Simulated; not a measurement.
# Sb4Bi8, a composed functional: a self-consistent calculation at fixed positions

Program: an electronic-structure code (development build), plane waves with its own PAW datasets. The cell is a slab in vacuum. It was generated, and needn't be a real material.

## Input

Lengths are in Å, energies in eV and positions fractional. Keys for the starting density, mixing and convergence are left out.

```yaml
crystal:
  lattice:
    - [7.241253, 0.0, 0.0]
    - [0.110733, -7.21473, 0.0]
    - [0.0, 0.0, 17.514374]
  atoms:
    - { symbol: Sb, position: [0.025871, 0.009098, 0.220684] }
    - { symbol: Sb, position: [0.568094, 0.473187, 0.243116] }
    - { symbol: Sb, position: [0.509507, 0.965869, 0.02398] }
    - { symbol: Sb, position: [0.009847, 0.477259, 0.013516] }
    - { symbol: Bi, position: [0.445118, 0.374494, 0.359558] }
    - { symbol: Bi, position: [0.148756, 0.895971, 0.060544] }
    - { symbol: Bi, position: [0.869878, 0.580922, 0.285998] }
    - { symbol: Bi, position: [0.619058, 0.116644, 0.182933] }
    - { symbol: Bi, position: [0.60221, 0.588451, 0.08255] }
    - { symbol: Bi, position: [0.91997, 0.042061, 0.375521] }
    - { symbol: Bi, position: [0.134269, 0.335946, 0.178953] }
    - { symbol: Bi, position: [0.408161, 0.843824, 0.286777] }
kpoints:
  mp_grid: { grid: [3, 3, 1], shift: [0.5, 0.5, 0.0] }
magnetization:
  spin_polarized: false
scf:
  occupations: { method: fermi_dirac }
  lower_state_search: "off"
hamiltonian:
  pseudopotentials: { kind: paw }
  xc:
    exchange: { pbe: { weight: 1.0, kappa: 0.7, mu: 0.2276 } }
    correlation: pbe
basis:
  ecutwfc: 420
```

## Result

- Free energy: -125191.3209 eV per cell, -10432.6101 eV per atom (its zero depends on the PAW datasets)
- Energy extrapolated to zero smearing: -125191.1609 eV per cell
- Valence electrons: 180
- k-points at the start of the run: 5
- Spin: not polarised

Electrons near each atom are the smooth valence density's integral over a sphere (radii in Å: Sb 1.40, Bi 1.40). The spheres may overlap, only waves up to 11 Å⁻¹ are summed, and the values aren't ionic charges.

| Atom | Electrons |
|---|---|
| Sb 1 | 13.21 |
| Sb 2 | 13.70 |
| Sb 3 | 13.06 |
| Sb 4 | 12.87 |
| Bi 5 | 13.01 |
| Bi 6 | 12.80 |
| Bi 7 | 12.95 |
| Bi 8 | 12.83 |
| Bi 9 | 12.75 |
| Bi 10 | 12.71 |
| Bi 11 | 12.88 |
| Bi 12 | 12.76 |

Long-wave Fourier components of the smooth valence density, as its integral over the cell times exp(-iG·r), in electrons:

| h k l | d, Å | Re | Im |
|---|---|---|---|
| 0 0 1 | 17.514 | 44.8 | -122 |
| 0 0 2 | 8.757 | -27.8 | -15.5 |
| 1 0 0 | 7.240 | -5.46 | 4.09 |
| 0 1 0 | 7.215 | 1.49 | -2.61 |
| 1 0 1 | 6.691 | 6.18 | 0.72 |
| 1 0 -1 | 6.691 | -5.88 | -12.3 |
| 0 1 1 | 6.671 | -6.64 | 10.2 |
| 0 1 -1 | 6.671 | 7.59 | 9.53 |
| 0 0 3 | 5.838 | 32.2 | 2.01 |
| 1 0 2 | 5.580 | 0.88 | -7.35 |
| 1 0 -2 | 5.580 | 9.52 | -8.09 |
| 0 1 2 | 5.568 | 5.97 | 8.47 |
| 0 1 -2 | 5.568 | 3.86 | 14.3 |
| 1 1 0 | 5.150 | 7.32 | -15.2 |

This state isn't known to be the ground state.
